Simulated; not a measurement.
# La2RhO4, r2SCAN with spin-orbit coupling: a self-consistent calculation at fixed positions

Program: an electronic-structure code (development build), plane waves with its own PAW datasets. The cell is a known structure type with other elements put in, at an estimated volume. It was generated, and needn't be a real material.

## Input

Lengths are in Å, energies in eV and positions fractional. Keys for the starting density, mixing and convergence are left out.

```yaml
crystal:
  lattice:
    - [0.0, 4.091526, 0.0]
    - [4.091526, 0.0, 0.0]
    - [2.045763, 2.045763, -6.366839]
  atoms:
    - { symbol: La, position: [0.351, 0.351, 0.298] }
    - { symbol: La, position: [0.649, 0.649, 0.702] }
    - { symbol: Rh, position: [0.0, 0.0, 0.0], spin: 1, spin_axis: [0.29253, 0.29253, -0.91041] }
    - { symbol: O, position: [0.5, 0.0, 0.0] }
    - { symbol: O, position: [0.0, 0.5, 0.0] }
    - { symbol: O, position: [0.75, 0.25, 0.5] }
    - { symbol: O, position: [0.25, 0.75, 0.5] }
kpoints:
  mp_grid: { grid: [5, 5, 3], shift: [0.5, 0.5, 0.0] }
magnetization:
  noncollinear: true
  spin_orbit: true
scf:
  occupations: { method: gaussian, width: 0.1566 }
hamiltonian:
  pseudopotentials: { kind: paw_fr }
  xc: r2scan
basis:
  ecutwfc: 500
```

## Result

- Free energy: -21193.2648 eV per cell, -3027.6093 eV per atom (its zero depends on the PAW datasets)
- Energy extrapolated to zero smearing: -21193.2481 eV per cell
- Valence electrons: 63
- k-points at the start of the run: 24
- Spin: spinor wavefunctions
- Total spin moment of the cell: about (0.3, 0.3, -0.9) μB

Electrons near each atom are the smooth valence density's integral over a sphere (radii in Å: La 1.40, Rh 1.40, O 0.95). The spheres may overlap, only waves up to 11 Å⁻¹ are summed, and the values aren't ionic charges. The spin moments are the program's own, under a smooth weight round each atom that overlaps its neighbours', so an atom can show some of a neighbour's spin and they needn't add up to the total.

| Atom | Electrons | Spin moment (x, y, z), μB |
|---|---|---|
| La 1 | 8.20 | 0.00, 0.00, 0.00 |
| La 2 | 8.20 | 0.00, 0.00, 0.00 |
| Rh 3 | 16.34 | 0.18, 0.18, -0.56 |
| O 4 | 5.68 | 0.06, 0.06, -0.18 |
| O 5 | 5.68 | 0.06, 0.06, -0.18 |
| O 6 | 5.72 | 0.00, 0.00, 0.00 |
| O 7 | 5.72 | 0.00, 0.00, 0.00 |

Long-wave Fourier components of the smooth valence density, as its integral over the cell times exp(-iG·r), in electrons:

| h k l | d, Å | Re | Im |
|---|---|---|---|
| 0 0 1 | 6.367 | 9.84 | 0.00 |
| 0 1 0 | 3.895 | 5.82 | 0.00 |
| 0 1 1 | 3.895 | 5.82 | 0.00 |
| 1 0 0 | 3.895 | 5.82 | 0.00 |
| 1 0 1 | 3.895 | 5.82 | 0.00 |
| 0 0 2 | 3.183 | 22.5 | 0.00 |
| 0 1 2 | 2.946 | 17.8 | 0.00 |
| 0 1 -1 | 2.946 | 17.8 | 0.00 |
| 1 0 2 | 2.946 | 17.8 | 0.00 |
| 1 0 -1 | 2.946 | 17.8 | 0.00 |
| 1 1 1 | 2.893 | 0.19 | 0.00 |
| 1 -1 0 | 2.893 | 0.19 | 0.00 |
| 1 1 0 | 2.634 | 7.82 | 0.00 |
| 1 1 2 | 2.634 | 7.82 | 0.00 |

This state isn't known to be the ground state.
